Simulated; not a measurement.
# Mg2Na2O6N2, a composed functional: a self-consistent calculation at fixed positions

Program: an electronic-structure code (development build), plane waves with its own PAW datasets. The cell is a known structure type with other elements put in, at an estimated volume. It was generated, and needn't be a real material.

## Input

Lengths are in Å, energies in eV and positions fractional. Keys for the starting density, mixing and convergence are left out.

```yaml
crystal:
  lattice:
    - [5.114827, 0.0, 0.0]
    - [2.557413, -4.489607, 0.0]
    - [0.949986, 0.0, -5.559875]
  atoms:
    - { symbol: Mg, position: [0.0, 0.0, 0.0] }
    - { symbol: Mg, position: [0.0, 0.0, 0.5] }
    - { symbol: Na, position: [0.336, 0.328, 0.75] }
    - { symbol: Na, position: [0.664, 0.672, 0.25] }
    - { symbol: O, position: [0.81533, 0.82252, 0.79396] }
    - { symbol: O, position: [0.36215, 0.82252, 0.70604] }
    - { symbol: O, position: [0.18467, 0.17748, 0.20604] }
    - { symbol: O, position: [0.63785, 0.17748, 0.29396] }
    - { symbol: O, position: [0.8206, 0.3588, 0.75] }
    - { symbol: O, position: [0.1794, 0.6412, 0.25] }
    - { symbol: "N", position: [0.6698, 0.6604, 0.75] }
    - { symbol: "N", position: [0.3302, 0.3396, 0.25] }
kpoints:
  mp_grid: { grid: [4, 4, 3], shift: [0.0, 0.0, 0.5] }
magnetization:
  spin_polarized: false
scf:
  occupations: { method: fermi_dirac }
  lower_state_search: "off"
hamiltonian:
  pseudopotentials: { kind: paw }
  xc: { exchange: { b88: 0.41, rpbe: 0.59 }, correlation: pbesol }
basis:
  ecutwfc: 420
```

## Result

- Free energy: -11026.3884 eV per cell, -918.8657 eV per atom (its zero depends on the PAW datasets)
- Energy extrapolated to zero smearing: -11026.3703 eV per cell
- Valence electrons: 84
- k-points at the start of the run: 17
- Spin: not polarised

Electrons near each atom are the smooth valence density's integral over a sphere (radii in Å: Mg 1.40, Na 1.40, O 0.95, N 1.02). The spheres may overlap, only waves up to 11 Å⁻¹ are summed, and the values aren't ionic charges.

| Atom | Electrons |
|---|---|
| Mg 1 | 9.41 |
| Mg 2 | 9.41 |
| Na 3 | 8.27 |
| Na 4 | 8.27 |
| O 5 | 5.82 |
| O 6 | 5.82 |
| O 7 | 5.82 |
| O 8 | 5.82 |
| O 9 | 5.91 |
| O 10 | 5.91 |
| N 11 | 5.71 |
| N 12 | 5.71 |

Long-wave Fourier components of the smooth valence density, as its integral over the cell times exp(-iG·r), in electrons:

| h k l | d, Å | Re | Im |
|---|---|---|---|
| 0 1 0 | 4.490 | 7.71 | 0.00 |
| 1 0 0 | 4.396 | 6.62 | 0.00 |
| 1 1 0 | 4.396 | 6.62 | 0.00 |
| 1 0 1 | 3.725 | -1.63 | 0.00 |
| 1 1 1 | 3.725 | 1.63 | 0.00 |
| 0 1 1 | 3.493 | -2.64 | 0.00 |
| 0 1 -1 | 3.493 | 2.64 | 0.00 |
| 1 0 -1 | 3.226 | 6.32 | 0.00 |
| 1 1 -1 | 3.226 | -6.32 | 0.00 |
| 0 0 2 | 2.780 | -27.5 | 0.00 |
| 1 2 0 | 2.574 | 23.3 | 0.00 |
| 1 -1 0 | 2.574 | 23.3 | 0.00 |
| 1 0 2 | 2.523 | 13.3 | 0.00 |
| 1 1 2 | 2.523 | 13.3 | 0.00 |

This state isn't known to be the ground state.
